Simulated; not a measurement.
# H4Rb2N2, PBE: a self-consistent calculation at fixed positions

Program: an electronic-structure code (development build), plane waves with its own PAW datasets. The cell is disordered. It was generated, and needn't be a real material.

## Input

Lengths are in Å, energies in eV and positions fractional. Keys for the starting density, mixing and convergence are left out.

```yaml
crystal:
  lattice:
    - [4.974813, 0.177772, -0.354022]
    - [-0.965826, 4.732688, 0.093431]
    - [0.500386, -0.292364, 5.697336]
  atoms:
    - { symbol: H, position: [0.677005, 0.547542, 0.059773] }
    - { symbol: H, position: [0.742367, 0.297507, 0.88757] }
    - { symbol: H, position: [0.032541, 0.570262, 0.299438] }
    - { symbol: H, position: [0.895588, 0.267459, 0.682266] }
    - { symbol: Rb, position: [0.226614, 0.175582, 0.015333] }
    - { symbol: Rb, position: [0.591938, 0.809634, 0.500693] }
    - { symbol: "N", position: [0.920225, 0.633711, 0.863186] }
    - { symbol: "N", position: [0.746159, 0.321814, 0.250618] }
kpoints:
  mp_grid: { grid: [4, 4, 3], shift: [0.0, 0.5, 0.0] }
magnetization:
  spin_polarized: false
scf:
  occupations: { method: gaussian, width: 0.011 }
  lower_state_search: "off"
hamiltonian:
  pseudopotentials: { kind: paw }
  xc: pbe
basis:
  ecutwfc: 420
```

## Result

- Free energy: -7357.3825 eV per cell, -919.6728 eV per atom (its zero depends on the PAW datasets)
- Energy extrapolated to zero smearing: -7357.3823 eV per cell
- Valence electrons: 32
- k-points at the start of the run: 24
- Spin: not polarised

Electrons near each atom are the smooth valence density's integral over a sphere (radii in Å: H 0.66, Rb 1.40, N 1.02). The spheres may overlap, only waves up to 11 Å⁻¹ are summed, and the values aren't ionic charges.

| Atom | Electrons |
|---|---|
| H 1 | 0.51 |
| H 2 | 0.48 |
| H 3 | 0.49 |
| H 4 | 0.49 |
| Rb 5 | 7.50 |
| Rb 6 | 7.49 |
| N 7 | 4.35 |
| N 8 | 4.38 |

Long-wave Fourier components of the smooth valence density, as its integral over the cell times exp(-iG·r), in electrons:

| h k l | d, Å | Re | Im |
|---|---|---|---|
| 0 0 1 | 5.720 | 3.76 | -1.55 |
| 1 0 0 | 4.921 | 0.48 | 5.72 |
| 0 1 0 | 4.759 | -1.58 | -1.44 |
| 0 1 -1 | 3.745 | 3.16 | -8.01 |
| 1 -1 0 | 3.744 | 0.29 | -2.41 |
| 1 0 1 | 3.743 | 8.00 | -3.43 |
| 1 0 -1 | 3.718 | 5.48 | -8.60 |
| 0 1 1 | 3.578 | -6.50 | -7.28 |
| 1 -1 1 | 3.195 | 3.41 | -6.94 |
| 1 1 0 | 3.169 | -6.84 | -6.32 |
| 1 -1 -1 | 3.075 | 2.79 | -10.1 |
| 0 0 2 | 2.860 | 3.73 | 2.47 |
| 1 1 -1 | 2.804 | 0.16 | 4.09 |
| 1 1 1 | 2.742 | -3.04 | -3.50 |

This state isn't known to be the ground state.
